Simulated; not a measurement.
# Bi2Mg2Ba, PBE: a self-consistent calculation at fixed positions

Program: an electronic-structure code (development build), plane waves with its own PAW datasets. The cell is strained, with displaced atoms. It was generated, and needn't be a real material.

## Input

Lengths are in Å, energies in eV and positions fractional. Keys for the starting density, mixing and convergence are left out.

```yaml
crystal:
  lattice:
    - [2.494397, 4.196006, 0.032259]
    - [-2.475838, 4.185291, 0.024027]
    - [0.013923, 0.054964, 8.34851]
  atoms:
    - { symbol: Bi, position: [0.354575, 0.332294, 0.279656] }
    - { symbol: Bi, position: [0.692904, 0.693902, 0.695007] }
    - { symbol: Mg, position: [0.333906, 0.428997, 0.655535] }
    - { symbol: Mg, position: [0.574466, 0.729455, 0.358302] }
    - { symbol: Ba, position: [0.983025, 0.920861, 0.016961] }
kpoints:
  mp_grid: { grid: [4, 4, 2], shift: [0.0, 0.0, 0.5] }
magnetization:
  spin_polarized: false
scf:
  occupations: { method: fermi_dirac, width: 0.0142 }
  lower_state_search: "off"
hamiltonian:
  pseudopotentials: { kind: paw }
  xc: pbe
basis:
  ecutwfc: 420
```

## Result

- Free energy: -34592.1962 eV per cell, -6918.4392 eV per atom (its zero depends on the PAW datasets)
- Energy extrapolated to zero smearing: -34592.1962 eV per cell
- Valence electrons: 60
- k-points at the start of the run: 16
- Spin: not polarised

Electrons near each atom are the smooth valence density's integral over a sphere (radii in Å: Bi 1.40, Mg 1.40, Ba 1.40). The spheres may overlap, only waves up to 11 Å⁻¹ are summed, and the values aren't ionic charges.

| Atom | Electrons |
|---|---|
| Bi 1 | 13.07 |
| Bi 2 | 13.06 |
| Mg 3 | 8.92 |
| Mg 4 | 8.97 |
| Ba 5 | 7.36 |

Long-wave Fourier components of the smooth valence density, as the integral over the cell of the density times exp(-iG·r), in electrons:

| h k l | d, Å | Re | Im |
|---|---|---|---|
| 0 0 1 | 8.348 | -9.96 | -0.98 |
| 1 0 0 | 4.283 | -16.2 | -1.14 |
| 0 1 0 | 4.267 | -12.5 | 7.87 |
| 1 1 0 | 4.190 | -9.71 | 6.40 |
| 0 0 2 | 4.174 | -17.5 | -3.64 |
| 1 0 1 | 3.826 | 5.48 | 4.66 |
| 0 1 1 | 3.805 | 2.58 | -6.07 |
| 1 0 -1 | 3.796 | 21.7 | -3.96 |
| 0 1 -1 | 3.793 | 19.0 | 1.65 |
| 1 1 1 | 3.765 | 11.7 | 2.32 |
| 1 1 -1 | 3.725 | 5.16 | 4.64 |
| 1 0 2 | 3.004 | 10.9 | -1.49 |
| 0 1 2 | 2.990 | 9.07 | 6.68 |
| 0 1 -2 | 2.978 | 13.3 | -2.83 |

This state isn't known to be the ground state.
